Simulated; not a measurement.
# In3Cs6Cl18Na3, PBEsol: a self-consistent calculation at fixed positions

Program: an electronic-structure code (development build), plane waves with its own PAW datasets. The cell is a slab in vacuum. It was generated, and needn't be a real material.

## Input

Lengths are in Å, energies in eV and positions fractional. Keys for the starting density, mixing and convergence are left out.

```yaml
crystal:
  lattice:
    - [7.529717, 0.0, 0.0]
    - [3.735077, 6.358873, 0.0]
    - [0.0, 0.0, 34.2923419]
  atoms:
    - { symbol: In, position: [0.513223, 0.540079, 0.24786875] }
    - { symbol: In, position: [0.842245, 0.906751, 0.4295657] }
    - { symbol: In, position: [0.058552, 0.280985, 0.59629162] }
    - { symbol: Cs, position: [0.520286, 0.524421, 0.38605593] }
    - { symbol: Cs, position: [0.850726, 0.859303, 0.56796877] }
    - { symbol: Cs, position: [0.102508, 0.300845, 0.74346376] }
    - { symbol: Cs, position: [0.795362, 0.944002, 0.27828795] }
    - { symbol: Cs, position: [0.141025, 0.299245, 0.47233889] }
    - { symbol: Cs, position: [0.456765, 0.586055, 0.66232414] }
    - { symbol: Cl, position: [0.5036, 0.088453, 0.37652487] }
    - { symbol: Cl, position: [0.781434, 0.454498, 0.56472492] }
    - { symbol: Cl, position: [0.090359, 0.799907, 0.75003309] }
    - { symbol: Cl, position: [0.352607, 0.40708, 0.28635492] }
    - { symbol: Cl, position: [0.65017, 0.772285, 0.47227358] }
    - { symbol: Cl, position: [0.948492, 0.111678, 0.65216627] }
    - { symbol: Cl, position: [0.845163, 0.374757, 0.28112994] }
    - { symbol: Cl, position: [0.10801, 0.793832, 0.46916036] }
    - { symbol: Cl, position: [0.458168, 0.065442, 0.65053709] }
    - { symbol: Cl, position: [0.009013, 0.027928, 0.3789387] }
    - { symbol: Cl, position: [0.335223, 0.422909, 0.56420061] }
    - { symbol: Cl, position: [0.609853, 0.723832, 0.75213125] }
    - { symbol: Cl, position: [0.984587, 0.594595, 0.38210816] }
    - { symbol: Cl, position: [0.342139, 0.88271, 0.56357107] }
    - { symbol: Cl, position: [0.619493, 0.335579, 0.74725913] }
    - { symbol: Cl, position: [0.358103, 0.912239, 0.28163429] }
    - { symbol: Cl, position: [0.642317, 0.250275, 0.46675015] }
    - { symbol: Cl, position: [0.961971, 0.589481, 0.64639067] }
    - { symbol: Na, position: [0.175458, 0.198661, 0.32868544] }
    - { symbol: Na, position: [0.475145, 0.577452, 0.51837044] }
    - { symbol: Na, position: [0.777808, 0.940915, 0.70190066] }
kpoints:
  mp_grid: { grid: [3, 3, 1], shift: [0.5, 0.0, 0.0] }
magnetization:
  spin_polarized: false
scf:
  occupations: { method: fermi_dirac }
  lower_state_search: "off"
hamiltonian:
  pseudopotentials: { kind: paw }
  xc: pbesol
efield:
  axis: 3
  dipole_correction: true
  amplitude: 0.09
basis:
  ecutwfc: 420
```

## Result

- Free energy: -73654.1839 eV per cell, -2455.1395 eV per atom (its zero depends on the PAW datasets)
- Energy extrapolated to zero smearing: -73654.0196 eV per cell
- Valence electrons: 246
- k-points at the start of the run: 5
- Spin: not polarised

Electrons near each atom are the smooth valence density's integral over a sphere (radii in Å: In 1.40, Cs 1.40, Cl 1.28, Na 1.40). The spheres may overlap, only waves up to 11 Å⁻¹ are summed, and the values aren't ionic charges.

| Atom | Electrons |
|---|---|
| In 1 | 11.49 |
| In 2 | 11.50 |
| In 3 | 11.44 |
| Cs 4 | 6.68 |
| Cs 5 | 6.69 |
| Cs 6 | 6.67 |
| Cs 7 | 6.68 |
| Cs 8 | 6.67 |
| Cs 9 | 6.68 |
| Cl 10 | 6.17 |
| Cl 11 | 6.39 |
| Cl 12 | 6.07 |
| Cl 13 | 6.26 |
| Cl 14 | 6.19 |
| Cl 15 | 6.16 |
| Cl 16 | 6.22 |
| Cl 17 | 6.33 |
| Cl 18 | 6.14 |
| Cl 19 | 6.20 |
| Cl 20 | 6.17 |
| Cl 21 | 6.00 |
| Cl 22 | 6.18 |
| Cl 23 | 6.16 |
| Cl 24 | 6.01 |
| Cl 25 | 6.20 |
| Cl 26 | 6.22 |
| Cl 27 | 6.17 |
| Na 28 | 8.33 |
| Na 29 | 8.44 |
| Na 30 | 8.26 |

Long-wave Fourier components of the smooth valence density, as its integral over the cell times exp(-iG·r), in electrons:

| h k l | d, Å | Re | Im |
|---|---|---|---|
| 0 0 1 | 34.292 | -140 | 1.76 |
| 0 0 2 | 17.146 | -20.7 | -0.31 |
| 0 0 3 | 11.431 | 35.4 | 2.22 |
| 0 0 4 | 8.573 | 24.4 | -4.12 |
| 0 0 5 | 6.859 | -9.05 | -4.80 |
| 1 0 0 | 6.492 | 0.30 | 11.1 |
| 1 1 0 | 6.466 | 7.72 | -0.75 |
| 1 0 1 | 6.379 | -12.7 | 8.75 |
| 1 0 -1 | 6.379 | -2.76 | -19.1 |
| 0 1 0 | 6.359 | -6.04 | -0.10 |
| 1 1 1 | 6.354 | 2.77 | -11.7 |
| 1 1 -1 | 6.354 | -0.04 | 4.43 |
| 0 1 1 | 6.252 | -3.96 | 1.05 |
| 0 1 -1 | 6.252 | 2.95 | -2.34 |

This state isn't known to be the ground state.
